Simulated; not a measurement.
# Se2K2Cu2, PBE: a self-consistent calculation at fixed positions

Program: an electronic-structure code (development build), plane waves with its own PAW datasets. The cell is a known structure type with other elements put in, then strained and with its atoms displaced. It was generated, and needn't be a real material.

## Input

Lengths are in Å, energies in eV and positions fractional. Keys for the starting density, mixing and convergence are left out.

```yaml
crystal:
  lattice:
    - [4.274704, -0.032478, -0.038546]
    - [-0.032478, 4.35216, -0.003149]
    - [-0.064119, -0.005239, 7.189036]
  atoms:
    - { symbol: Se, position: [0.330276, 0.27672, 0.7467] }
    - { symbol: Se, position: [0.659998, 0.766102, 0.245759] }
    - { symbol: K, position: [0.257436, 0.294688, 0.13752] }
    - { symbol: K, position: [0.828523, 0.756796, 0.872175] }
    - { symbol: Cu, position: [0.812621, 0.143848, 0.49926] }
    - { symbol: Cu, position: [0.198314, 0.748972, 0.491407] }
kpoints:
  mp_grid: { grid: [4, 4, 3], shift: [0.5, 0.0, 0.5] }
magnetization:
  spin_polarized: false
scf:
  occupations: { method: fermi_dirac }
  lower_state_search: "off"
hamiltonian:
  pseudopotentials: { kind: paw }
  xc: pbe
basis:
  ecutwfc: 420
```

## Result

- Free energy: -27265.9071 eV per cell, -4544.3178 eV per atom (its zero depends on the PAW datasets)
- Energy extrapolated to zero smearing: -27265.9069 eV per cell
- Valence electrons: 88
- k-points at the start of the run: 24
- Spin: not polarised

Electrons near each atom are the smooth valence density's integral over a sphere (radii in Å: Se 1.40, K 1.40, Cu 1.40). The spheres may overlap, only waves up to 11 Å⁻¹ are summed, and the values aren't ionic charges.

| Atom | Electrons |
|---|---|
| Se 1 | 14.96 |
| Se 2 | 15.07 |
| K 3 | 7.98 |
| K 4 | 7.96 |
| Cu 5 | 18.26 |
| Cu 6 | 18.24 |

Long-wave Fourier components of the smooth valence density, as the integral over the cell of the density times exp(-iG·r), in electrons:

| h k l | d, Å | Re | Im |
|---|---|---|---|
| 0 0 1 | 7.188 | -25.4 | -1.37 |
| 0 1 0 | 4.352 | 7.76 | 3.93 |
| 1 0 0 | 4.274 | 0.99 | -1.60 |
| 0 1 -1 | 3.725 | -27.1 | -0.49 |
| 0 1 1 | 3.720 | 6.08 | -4.32 |
| 1 0 -1 | 3.703 | -21.6 | -1.94 |
| 1 0 1 | 3.645 | 2.72 | 3.22 |
| 0 0 2 | 3.594 | 5.66 | 0.76 |
| 1 -1 0 | 3.072 | 7.73 | 10.4 |
| 1 1 0 | 3.026 | 0.30 | 14.9 |
| 1 -1 -1 | 2.837 | 14.3 | -10.4 |
| 1 -1 1 | 2.813 | 38.3 | -6.37 |
| 1 1 -1 | 2.803 | -21.4 | -6.84 |
| 1 1 1 | 2.776 | -44.0 | -5.11 |

This state isn't known to be the ground state.
